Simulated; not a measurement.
# NaWO3, a composed functional: a self-consistent calculation at fixed positions

Program: an electronic-structure code (development build), plane waves with its own PAW datasets. The cell matches entry 4124869 of the Crystallography Open Database, at 0.974 times its volume per atom.

## Input

Lengths are in Å, energies in eV and positions fractional. Keys for the starting density, mixing and convergence are left out.

```yaml
crystal:
  lattice:
    - [3.82593255, 0.0, 0.0]
    - [0.0, 3.82593255, 0.0]
    - [0.0, 0.0, 3.82593255]
  atoms:
    - { symbol: Na, position: [0.0, 0.0, 0.0] }
    - { symbol: W, position: [0.5, 0.5, 0.5] }
    - { symbol: O, position: [0.5, 0.5, 0.0] }
    - { symbol: O, position: [0.0, 0.5, 0.5] }
    - { symbol: O, position: [0.5, 0.0, 0.5] }
kpoints:
  mp_grid: { grid: [5, 5, 5], shift: [0.5, 0.5, 0.5] }
magnetization:
  spin_polarized: false
scf:
  occupations: { method: gaussian, width: 0.1085 }
  lower_state_search: "off"
hamiltonian:
  pseudopotentials: { kind: paw }
  xc: { exchange: { rpbe: 0.25, pbe: 0.75 }, correlation: lyp }
basis:
  ecutwfc: 420
```

## Result

- Free energy: -13572.5586 eV per cell, -2714.5117 eV per atom (its zero depends on the PAW datasets)
- Energy extrapolated to zero smearing: -13572.5555 eV per cell
- Valence electrons: 41
- k-points at the start of the run: 10
- Spin: not polarised

Electrons near each atom are the smooth valence density's integral over a sphere (radii in Å: Na 1.40, W 1.40, O 0.95). The spheres may overlap, only waves up to 11 Å⁻¹ are summed, and the values aren't ionic charges.

| Atom | Electrons |
|---|---|
| Na 1 | 8.26 |
| W 2 | 13.66 |
| O 3 | 5.86 |
| O 4 | 5.86 |
| O 5 | 5.86 |

Long-wave Fourier components of the smooth valence density, as its integral over the cell times exp(-iG·r), in electrons:

| h k l | d, Å | Re | Im |
|---|---|---|---|
| 0 0 1 | 3.826 | -6.80 | 0.00 |
| 0 1 0 | 3.826 | -6.80 | 0.00 |
| 1 0 0 | 3.826 | -6.80 | 0.00 |
| 0 1 1 | 2.705 | 8.50 | 0.00 |
| 0 1 -1 | 2.705 | 8.50 | 0.00 |
| 1 0 1 | 2.705 | 8.50 | 0.00 |
| 1 0 -1 | 2.705 | 8.50 | 0.00 |
| 1 1 0 | 2.705 | 8.50 | 0.00 |
| 1 -1 0 | 2.705 | 8.50 | 0.00 |
| 1 1 1 | 2.209 | 11.3 | 0.00 |
| 1 1 -1 | 2.209 | 11.3 | 0.00 |
| 1 -1 1 | 2.209 | 11.3 | 0.00 |
| 1 -1 -1 | 2.209 | 11.3 | 0.00 |
| 0 0 2 | 1.913 | 17.4 | 0.00 |

This state isn't known to be the ground state.
